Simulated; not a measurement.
# N8Sc6Mg2, PBE: a self-consistent calculation at fixed positions

Program: an electronic-structure code (development build), plane waves with its own PAW datasets. The cell is a known structure type with other elements put in, then strained and with its atoms displaced. It was generated, and needn't be a real material.

## Input

Lengths are in Å, energies in eV and positions fractional. Keys for the starting density, mixing and convergence are left out.

```yaml
crystal:
  lattice:
    - [5.944773, -0.167446, -0.02432]
    - [3.155598, -6.093905, 0.21579]
    - [1.66995, 0.153805, -5.511361]
  atoms:
    - { symbol: "N", position: [0.28948, 0.264617, 0.906808] }
    - { symbol: "N", position: [0.462447, 0.257521, 0.049417] }
    - { symbol: "N", position: [0.718985, 0.739438, 0.081043] }
    - { symbol: "N", position: [0.527526, 0.720019, 0.947981] }
    - { symbol: Sc, position: [0.317304, 0.392302, 0.513474] }
    - { symbol: Sc, position: [0.701878, 0.600737, 0.498972] }
    - { symbol: Sc, position: [0.756674, 0.028277, 0.771335] }
    - { symbol: Sc, position: [0.235646, 0.99329, 0.254829] }
    - { symbol: "N", position: [0.069815, 0.736251, 0.412021] }
    - { symbol: "N", position: [0.185736, 0.771605, 0.604485] }
    - { symbol: "N", position: [0.959538, 0.245019, 0.563242] }
    - { symbol: "N", position: [0.786495, 0.257069, 0.433399] }
    - { symbol: Mg, position: [0.269454, 0.000566, 0.716676] }
    - { symbol: Mg, position: [0.741989, 0.996908, 0.274318] }
    - { symbol: Sc, position: [0.169038, 0.644108, 0.017775] }
    - { symbol: Sc, position: [0.80706, 0.38727, 0.987894] }
kpoints:
  mp_grid: { grid: [4, 3, 4], shift: [0.0, 0.0, 0.5] }
magnetization:
  spin_polarized: false
scf:
  occupations: { method: fermi_dirac }
  lower_state_search: "off"
hamiltonian:
  pseudopotentials: { kind: paw }
  xc: pbe
basis:
  ecutwfc: 420
```

## Result

- Free energy: -19744.2706 eV per cell, -1234.0169 eV per atom (its zero depends on the PAW datasets)
- Energy extrapolated to zero smearing: -19744.2062 eV per cell
- Valence electrons: 126
- k-points at the start of the run: 24
- Spin: not polarised

Electrons near each atom are the smooth valence density's integral over a sphere (radii in Å: N 1.02, Sc 1.40, Mg 1.40). The spheres may overlap, only waves up to 11 Å⁻¹ are summed, and the values aren't ionic charges.

| Atom | Electrons |
|---|---|
| N 1 | 5.00 |
| N 2 | 5.03 |
| N 3 | 4.86 |
| N 4 | 4.88 |
| Sc 5 | 9.70 |
| Sc 6 | 9.73 |
| Sc 7 | 9.94 |
| Sc 8 | 9.77 |
| N 9 | 4.94 |
| N 10 | 4.95 |
| N 11 | 5.18 |
| N 12 | 5.16 |
| Mg 13 | 9.54 |
| Mg 14 | 9.46 |
| Sc 15 | 9.75 |
| Sc 16 | 9.76 |

Long-wave Fourier components of the smooth valence density, as its integral over the cell times exp(-iG·r), in electrons:

| h k l | d, Å | Re | Im |
|---|---|---|---|
| 0 1 0 | 5.990 | 7.27 | -0.24 |
| 0 0 1 | 5.493 | -1.64 | 0.90 |
| 1 1 0 | 5.286 | 4.89 | 0.11 |
| 1 0 0 | 4.977 | 1.20 | 0.28 |
| 1 1 1 | 4.380 | -0.59 | 2.67 |
| 1 0 1 | 4.378 | 0.30 | 0.33 |
| 0 1 -1 | 4.208 | -6.83 | 2.30 |
| 0 1 1 | 3.906 | 2.65 | 1.68 |
| 1 1 -1 | 3.415 | -9.79 | 1.46 |
| 1 2 0 | 3.391 | 2.20 | 2.12 |
| 1 0 -1 | 3.247 | -10.6 | 2.83 |
| 1 -1 0 | 3.151 | -2.58 | -4.06 |
| 1 2 1 | 3.046 | -10.0 | 7.19 |
| 1 -1 1 | 3.043 | -8.93 | -0.15 |

This state isn't known to be the ground state.
